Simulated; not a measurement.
# C8H7, PBE: a self-consistent calculation at fixed positions

Program: an electronic-structure code (development build), plane waves with its own PAW datasets. The cell is a crystal's, with a point defect. It was generated, and needn't be a real material.

## Input

Lengths are in Å, energies in eV and positions fractional. Keys for the starting density, mixing and convergence are left out.

```yaml
crystal:
  lattice:
    - [4.212118, 2.404733, 2.764204]
    - [-4.199747, 2.427225, 2.725506]
    - [0.025664, -4.824137, 2.737963]
  atoms:
    - { symbol: C, position: [0.421601, 0.429972, 0.440982] }
    - { symbol: C, position: [0.596369, 0.556081, 0.563486] }
    - { symbol: C, position: [0.976987, 0.818524, 0.177342] }
    - { symbol: C, position: [0.160892, 0.986049, 0.827652] }
    - { symbol: C, position: [0.825477, 0.155095, 0.970529] }
    - { symbol: C, position: [0.0165, 0.159647, 0.83841] }
    - { symbol: C, position: [0.809096, 0.98244, 0.134088] }
    - { symbol: C, position: [0.159169, 0.810864, 0.993611] }
    - { symbol: H, position: [0.003502, 0.701632, 0.304416] }
    - { symbol: H, position: [0.297588, 0.978737, 0.720127] }
    - { symbol: H, position: [0.969316, 0.27513, 0.704936] }
    - { symbol: H, position: [0.701378, 0.010842, 0.293051] }
    - { symbol: H, position: [0.297884, 0.705724, 0.976791] }
    - { symbol: H, position: [0.306229, 0.288285, 0.31268] }
    - { symbol: H, position: [0.688441, 0.676752, 0.697404] }
kpoints:
  mp_grid: { grid: [4, 4, 4], shift: [0.0, 0.0, 0.0] }
magnetization:
  spin_polarized: false
scf:
  occupations: { method: cold, width: 0.1127 }
  lower_state_search: "off"
hamiltonian:
  pseudopotentials: { kind: paw }
  xc: pbe
total_charge: 2
basis:
  ecutwfc: 420
```

## Result

- Free energy: -2109.2969 eV per cell, -140.6198 eV per atom (its zero depends on the PAW datasets)
- Energy extrapolated to zero smearing: -2109.3035 eV per cell
- Valence electrons: 37
- k-points at the start of the run: 36
- Spin: not polarised

Electrons near each atom are the smooth valence density's integral over a sphere (radii in Å: C 1.06, H 0.66). The spheres may overlap, only waves up to 11 Å⁻¹ are summed, and the values aren't ionic charges.

| Atom | Electrons |
|---|---|
| C 1 | 4.42 |
| C 2 | 4.54 |
| C 3 | 4.34 |
| C 4 | 4.67 |
| C 5 | 4.07 |
| C 6 | 4.73 |
| C 7 | 4.44 |
| C 8 | 4.34 |
| H 9 | 0.91 |
| H 10 | 0.93 |
| H 11 | 0.85 |
| H 12 | 0.78 |
| H 13 | 0.91 |
| H 14 | 0.85 |
| H 15 | 1.00 |

Long-wave Fourier components of the smooth valence density, as its integral over the cell times exp(-iG·r), in electrons:

| h k l | d, Å | Re | Im |
|---|---|---|---|
| 1 0 0 | 5.466 | 7.37 | 0.09 |
| 0 1 0 | 5.438 | 7.08 | 1.79 |
| 0 0 1 | 5.430 | 6.50 | 1.32 |
| 1 -1 0 | 4.206 | 8.83 | -0.35 |
| 0 1 -1 | 4.196 | 8.34 | 0.78 |
| 1 0 -1 | 4.177 | 7.95 | -1.12 |
| 1 0 1 | 3.594 | 13.7 | 0.26 |
| 1 1 0 | 3.580 | 11.9 | 1.13 |
| 0 1 1 | 3.565 | 14.5 | 2.29 |
| 1 -1 1 | 3.341 | -5.18 | 1.44 |
| 1 1 -1 | 3.316 | -7.28 | -0.88 |
| 1 -1 -1 | 3.309 | -5.11 | 1.49 |
| 1 1 1 | 2.743 | 14.7 | 2.84 |
| 2 0 0 | 2.733 | 0.47 | -0.28 |

This state isn't known to be the ground state.
